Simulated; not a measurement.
# AuCe, r2SCAN: a self-consistent calculation at fixed positions

Program: an electronic-structure code (development build), plane waves with its own PAW datasets. The cell is a known structure type with other elements put in, at an estimated volume. It was generated, and needn't be a real material.

## Input

Lengths are in Å, energies in eV and positions fractional. Keys for the starting density, mixing and convergence are left out.

```yaml
crystal:
  lattice:
    - [3.621005, 0.0, 0.0]
    - [0.0, 3.621005, 0.0]
    - [0.0, 0.0, 3.621005]
  atoms:
    - { symbol: Au, position: [0.0, 0.0, 0.0] }
    - { symbol: Ce, position: [0.5, 0.5, 0.5] }
kpoints:
  mp_grid: { grid: [5, 5, 5], shift: [0.0, 0.0, 0.0] }
magnetization:
  spin_polarized: false
scf:
  occupations: { method: fermi_dirac, width: 0.0232 }
  lower_state_search: standard
hamiltonian:
  pseudopotentials: { kind: paw }
  xc: r2scan
basis:
  ecutwfc: 500
```

## Result

- Free energy: -19754.3522 eV per cell, -9877.1761 eV per atom (its zero depends on the PAW datasets)
- Energy extrapolated to zero smearing: -19754.3483 eV per cell
- Valence electrons: 31
- k-points at the start of the run: 10
- Spin: not polarised

Electrons near each atom are the smooth valence density's integral over a sphere (radii in Å: Au 1.40, Ce 1.40). The spheres may overlap, only waves up to 11 Å⁻¹ are summed, and the values aren't ionic charges.

| Atom | Electrons |
|---|---|
| Au 1 | 17.98 |
| Ce 2 | 9.35 |

Long-wave Fourier components of the smooth valence density, as the integral over the cell of the density times exp(-iG·r), in electrons:

| h k l | d, Å | Re | Im |
|---|---|---|---|
| 0 0 1 | 3.621 | 7.63 | 0.00 |
| 0 1 0 | 3.621 | 7.63 | 0.00 |
| 1 0 0 | 3.621 | 7.63 | 0.00 |
| 0 1 1 | 2.560 | 13.3 | 0.00 |
| 0 1 -1 | 2.560 | 13.3 | 0.00 |
| 1 0 1 | 2.560 | 13.3 | 0.00 |
| 1 0 -1 | 2.560 | 13.3 | 0.00 |
| 1 1 0 | 2.560 | 13.3 | 0.00 |
| 1 -1 0 | 2.560 | 13.3 | 0.00 |
| 1 1 1 | 2.091 | 5.56 | 0.00 |
| 1 1 -1 | 2.091 | 5.56 | 0.00 |
| 1 -1 1 | 2.091 | 5.56 | 0.00 |
| 1 -1 -1 | 2.091 | 5.56 | 0.00 |
| 0 0 2 | 1.810 | 6.62 | 0.00 |

This state isn't known to be the ground state. Spin polarisation was switched off, and a magnetic state may lie much lower.
